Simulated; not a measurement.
# Y2Hg6, a composed functional: a self-consistent calculation at fixed positions

Program: an electronic-structure code (development build), plane waves with its own PAW datasets. The cell is strained, with displaced atoms. It was generated, and needn't be a real material.

## Input

Lengths are in Å, energies in eV and positions fractional. Keys for the starting density, mixing and convergence are left out.

```yaml
crystal:
  lattice:
    - [3.195846, 5.56305, 0.069092]
    - [-3.151048, 5.537187, 0.040316]
    - [0.021425, 0.04703, 4.769366]
  atoms:
    - { symbol: "Y", position: [0.281023, 0.380005, 0.231473] }
    - { symbol: "Y", position: [0.661052, 0.692758, 0.739331] }
    - { symbol: Hg, position: [0.851094, 0.835494, 0.234132] }
    - { symbol: Hg, position: [0.218996, 0.636196, 0.74991] }
    - { symbol: Hg, position: [0.331635, 0.807546, 0.223213] }
    - { symbol: Hg, position: [0.143278, 0.188628, 0.759691] }
    - { symbol: Hg, position: [0.82493, 0.336931, 0.252628] }
    - { symbol: Hg, position: [0.675184, 0.184029, 0.756412] }
kpoints:
  mp_grid: { grid: [3, 4, 4], shift: [0.5, 0.0, 0.5] }
magnetization:
  spin_polarized: false
scf:
  occupations: { method: methfessel_paxton, width: 0.1265 }
  lower_state_search: "off"
hamiltonian:
  pseudopotentials: { kind: paw }
  xc: { exchange: { slater: 0.77, b88: 0.23 }, correlation: pbesol }
basis:
  ecutwfc: 420
```

## Result

- Free energy: -88750.1091 eV per cell, -11093.7636 eV per atom (its zero depends on the PAW datasets)
- Energy extrapolated to zero smearing: -88750.1093 eV per cell
- Valence electrons: 142
- k-points at the start of the run: 24
- Spin: not polarised

Electrons near each atom are the smooth valence density's integral over a sphere (radii in Å: Y 1.40, Hg 1.40). The spheres may overlap, only waves up to 11 Å⁻¹ are summed, and the values aren't ionic charges.

| Atom | Electrons |
|---|---|
| Y 1 | 9.06 |
| Y 2 | 8.93 |
| Hg 3 | 18.72 |
| Hg 4 | 18.82 |
| Hg 5 | 18.75 |
| Hg 6 | 18.70 |
| Hg 7 | 18.71 |
| Hg 8 | 18.70 |

Long-wave Fourier components of the smooth valence density, as its integral over the cell times exp(-iG·r), in electrons:

| h k l | d, Å | Re | Im |
|---|---|---|---|
| 1 1 0 | 5.549 | 16.7 | 0.41 |
| 1 0 0 | 5.528 | 9.63 | -1.98 |
| 0 1 0 | 5.490 | -1.13 | -0.38 |
| 0 0 1 | 4.769 | 6.14 | 0.28 |
| 1 1 1 | 3.652 | -8.80 | -0.40 |
| 1 0 1 | 3.643 | 12.8 | -7.45 |
| 0 1 1 | 3.604 | 20.4 | 0.73 |
| 0 1 -1 | 3.597 | -16.6 | 2.09 |
| 1 1 -1 | 3.582 | 10.0 | 1.04 |
| 1 0 -1 | 3.580 | -12.9 | 2.56 |
| 2 1 0 | 3.207 | -15.9 | -1.84 |
| 1 2 0 | 3.185 | -16.4 | 0.43 |
| 1 -1 0 | 3.173 | -14.8 | 13.5 |
| 2 2 0 | 2.775 | -29.8 | 2.76 |

This state isn't known to be the ground state.
